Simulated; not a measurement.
# Cd2Au4, PBE with spin-orbit coupling: a self-consistent calculation at fixed positions

Program: an electronic-structure code (development build), plane waves with its own PAW datasets. The cell is a known structure type with other elements put in, at an estimated volume. It was generated, and needn't be a real material.

## Input

Lengths are in Å, energies in eV and positions fractional. Keys for the starting density, mixing and convergence are left out.

```yaml
crystal:
  lattice:
    - [5.159514, 0.0, 0.0]
    - [0.0, 5.159514, 0.0]
    - [0.0, 0.0, 5.159514]
  atoms:
    - { symbol: Cd, position: [0.0, 0.0, 0.0] }
    - { symbol: Cd, position: [0.5, 0.5, 0.5] }
    - { symbol: Au, position: [0.25, 0.25, 0.25] }
    - { symbol: Au, position: [0.25, 0.75, 0.75] }
    - { symbol: Au, position: [0.75, 0.75, 0.25] }
    - { symbol: Au, position: [0.75, 0.25, 0.75] }
kpoints:
  mp_grid: { grid: [4, 4, 4], shift: [0.0, 0.0, 0.0] }
magnetization:
  noncollinear: true
  spin_orbit: true
scf:
  occupations: { method: fermi_dirac }
hamiltonian:
  pseudopotentials: { kind: paw_fr }
  xc: pbe
basis:
  ecutwfc: 420
```

## Result

- Free energy: -69248.5719 eV per cell, -11541.4287 eV per atom (its zero depends on the PAW datasets)
- Energy extrapolated to zero smearing: -69248.5422 eV per cell
- Valence electrons: 116
- k-points at the start of the run: 10
- Spin: spinor wavefunctions, with every site's spin moment under 0.01 μB

Electrons near each atom are the smooth valence density's integral over a sphere (radii in Å: Cd 1.40, Au 1.40). The spheres may overlap, only waves up to 11 Å⁻¹ are summed, and the values aren't ionic charges.

| Atom | Electrons |
|---|---|
| Cd 1 | 20.06 |
| Cd 2 | 20.06 |
| Au 3 | 18.17 |
| Au 4 | 18.17 |
| Au 5 | 18.17 |
| Au 6 | 18.17 |

Long-wave Fourier components of the smooth valence density, as its integral over the cell times exp(-iG·r), in electrons:

| h k l | d, Å | Re | Im |
|---|---|---|---|
| 0 1 1 | 3.648 | 30.0 | 0.00 |
| 0 1 -1 | 3.648 | 30.0 | 0.00 |
| 1 0 1 | 3.648 | 30.0 | 0.00 |
| 1 0 -1 | 3.648 | 30.0 | 0.00 |
| 1 1 0 | 3.648 | 30.0 | 0.00 |
| 1 -1 0 | 3.648 | 30.0 | 0.00 |
| 1 1 1 | 2.979 | 0.00 | 46.6 |
| 1 1 -1 | 2.979 | 0.00 | -46.6 |
| 1 -1 1 | 2.979 | 0.00 | -46.6 |
| 1 -1 -1 | 2.979 | 0.00 | 46.6 |
| 0 0 2 | 2.580 | -16.3 | 0.00 |
| 0 2 0 | 2.580 | -16.3 | 0.00 |
| 2 0 0 | 2.580 | -16.3 | 0.00 |
| 1 1 2 | 2.106 | 19.6 | 0.00 |

This state isn't known to be the ground state.
